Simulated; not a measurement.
# La2NiO3, a composed functional: a self-consistent calculation at fixed positions

Program: an electronic-structure code (development build), plane waves with its own PAW datasets. The cell is a known structure type with other elements put in, at an estimated volume. It was generated, and needn't be a real material.

## Input

Lengths are in Å, energies in eV and positions fractional. Keys for the starting density, mixing and convergence are left out.

```yaml
crystal:
  lattice:
    - [0.0, 0.0, 3.36234962]
    - [0.0, -3.89883914, 0.0]
    - [6.31356153, 1.94941957, -1.68117481]
  atoms:
    - { symbol: La, position: [0.65, 0.15, 0.3] }
    - { symbol: La, position: [0.35, 0.85, 0.7] }
    - { symbol: Ni, position: [0.0, 0.5, 0.0], spin: 2.0 }
    - { symbol: O, position: [0.84, 0.34, 0.68] }
    - { symbol: O, position: [0.16, 0.66, 0.32] }
    - { symbol: O, position: [0.0, 0.0, 0.0] }
kpoints:
  mp_grid: { grid: [6, 5, 3], shift: [0, 0, 0] }
magnetization:
  spin_polarized: true
scf:
  occupations: { method: fermi_dirac, width: 0.023 }
hamiltonian:
  pseudopotentials: { kind: paw }
  xc:
    exchange: pbe
    correlation: pbe
    exx: { coeff: 0.426, omega: 0.2 }
basis:
  ecutwfc: 420
```

## Result

- Free energy: -20061.8804 eV per cell, -3343.6467 eV per atom (its zero depends on the PAW datasets)
- Energy extrapolated to zero smearing: -20061.8799 eV per cell
- Valence electrons: 58
- k-points at the start of the run: 46
- Spin: collinear
- Total spin moment of the cell: about 1.0 μB

Electrons near each atom are the smooth valence density's integral over a sphere (radii in Å: La 1.40, Ni 1.38, O 0.95). The spheres may overlap, only waves up to 11 Å⁻¹ are summed, and the values aren't ionic charges. The spin moments are the program's own, from other spheres that don't overlap.

| Atom | Electrons | Spin moment, μB |
|---|---|---|
| La 1 | 8.27 | 0.00 |
| La 2 | 8.27 | 0.00 |
| Ni 3 | 18.07 | 1.10 |
| O 4 | 5.76 | 0.03 |
| O 5 | 5.76 | 0.03 |
| O 6 | 5.81 | 0.02 |

Long-wave Fourier components of the smooth valence density, as its integral over the cell times exp(-iG·r), in electrons:

| h k l | d, Å | Re | Im |
|---|---|---|---|
| 0 0 1 | 6.314 | 12.4 | 0.00 |
| 0 1 0 | 3.725 | -8.84 | 0.00 |
| 0 1 -1 | 3.725 | -8.84 | 0.00 |
| 1 0 0 | 3.249 | 18.6 | 0.00 |
| 1 0 -1 | 3.249 | 18.6 | 0.00 |
| 0 0 2 | 3.157 | 5.67 | 0.00 |
| 0 1 1 | 2.860 | -7.22 | 0.00 |
| 0 1 -2 | 2.860 | -7.22 | 0.00 |
| 1 0 1 | 2.627 | 14.5 | 0.00 |
| 1 0 -2 | 2.627 | 14.5 | 0.00 |
| 1 1 -1 | 2.546 | -22.2 | 0.00 |
| 1 -1 0 | 2.546 | -22.2 | 0.00 |
| 1 1 0 | 2.361 | -3.44 | 0.00 |
| 1 1 -2 | 2.361 | -3.44 | 0.00 |

This state isn't known to be the ground state.
